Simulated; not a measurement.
# B2O6V2, r2SCAN: a self-consistent calculation at fixed positions

Program: an electronic-structure code (development build), plane waves with its own PAW datasets. The cell matches entry 2310095 of the Crystallography Open Database, at 1.015 times its volume per atom.

## Input

Lengths are in Å, energies in eV and positions fractional. Keys for the starting density, mixing and convergence are left out.

```yaml
crystal:
  lattice:
    - [2.29789354, 1.32668805, 4.79711531]
    - [-2.29789354, 1.32668805, 4.79711531]
    - [0.0, -2.65337611, 4.79711531]
  atoms:
    - { symbol: B, position: [0.25, 0.25, 0.25] }
    - { symbol: B, position: [0.75, 0.75, 0.75] }
    - { symbol: O, position: [0.95, 0.25, 0.55] }
    - { symbol: O, position: [0.55, 0.95, 0.25] }
    - { symbol: O, position: [0.25, 0.55, 0.95] }
    - { symbol: O, position: [0.05, 0.75, 0.45] }
    - { symbol: O, position: [0.45, 0.05, 0.75] }
    - { symbol: O, position: [0.75, 0.45, 0.05] }
    - { symbol: V, position: [0.0, 0.0, 0.0] }
    - { symbol: V, position: [0.5, 0.5, 0.5] }
kpoints:
  mp_grid: { grid: [5, 5, 5], shift: [0.0, 0.0, 0.0] }
magnetization:
  spin_polarized: false
scf:
  occupations: { method: fermi_dirac }
  lower_state_search: "off"
hamiltonian:
  pseudopotentials: { kind: paw }
  xc: r2scan
basis:
  ecutwfc: 500
```

## Result

- Free energy: -9566.9804 eV per cell, -956.6980 eV per atom (its zero depends on the PAW datasets)
- Energy extrapolated to zero smearing: -9566.7778 eV per cell
- Valence electrons: 68
- k-points at the start of the run: 19
- Spin: not polarised

Electrons near each atom are the smooth valence density's integral over a sphere (radii in Å: B 1.15, O 0.95, V 1.40). The spheres may overlap, only waves up to 11 Å⁻¹ are summed, and the values aren't ionic charges.

| Atom | Electrons |
|---|---|
| B 1 | 5.28 |
| B 2 | 5.28 |
| O 3 | 5.95 |
| O 4 | 5.95 |
| O 5 | 5.95 |
| O 6 | 5.95 |
| O 7 | 5.95 |
| O 8 | 5.95 |
| V 9 | 12.72 |
| V 10 | 12.72 |

Long-wave Fourier components of the smooth valence density, as its integral over the cell times exp(-iG·r), in electrons:

| h k l | d, Å | Re | Im |
|---|---|---|---|
| 1 1 0 | 3.483 | 11.5 | 0.00 |
| 0 1 1 | 3.483 | 11.5 | 0.00 |
| 1 0 1 | 3.483 | 11.5 | 0.00 |
| 1 1 2 | 2.669 | 20.2 | 0.00 |
| 1 2 1 | 2.669 | 20.2 | 0.00 |
| 2 1 1 | 2.669 | 20.2 | 0.00 |
| 2 2 2 | 2.399 | -10.5 | 0.00 |
| 0 1 -1 | 2.298 | 4.14 | 0.00 |
| 1 0 -1 | 2.298 | 4.14 | 0.00 |
| 1 -1 0 | 2.298 | 4.14 | 0.00 |
| 0 1 2 | 2.072 | -16.0 | 0.00 |
| 0 2 1 | 2.072 | 16.0 | 0.00 |
| 1 0 2 | 2.072 | 16.0 | 0.00 |
| 1 2 0 | 2.072 | -16.0 | 0.00 |

This state isn't known to be the ground state.
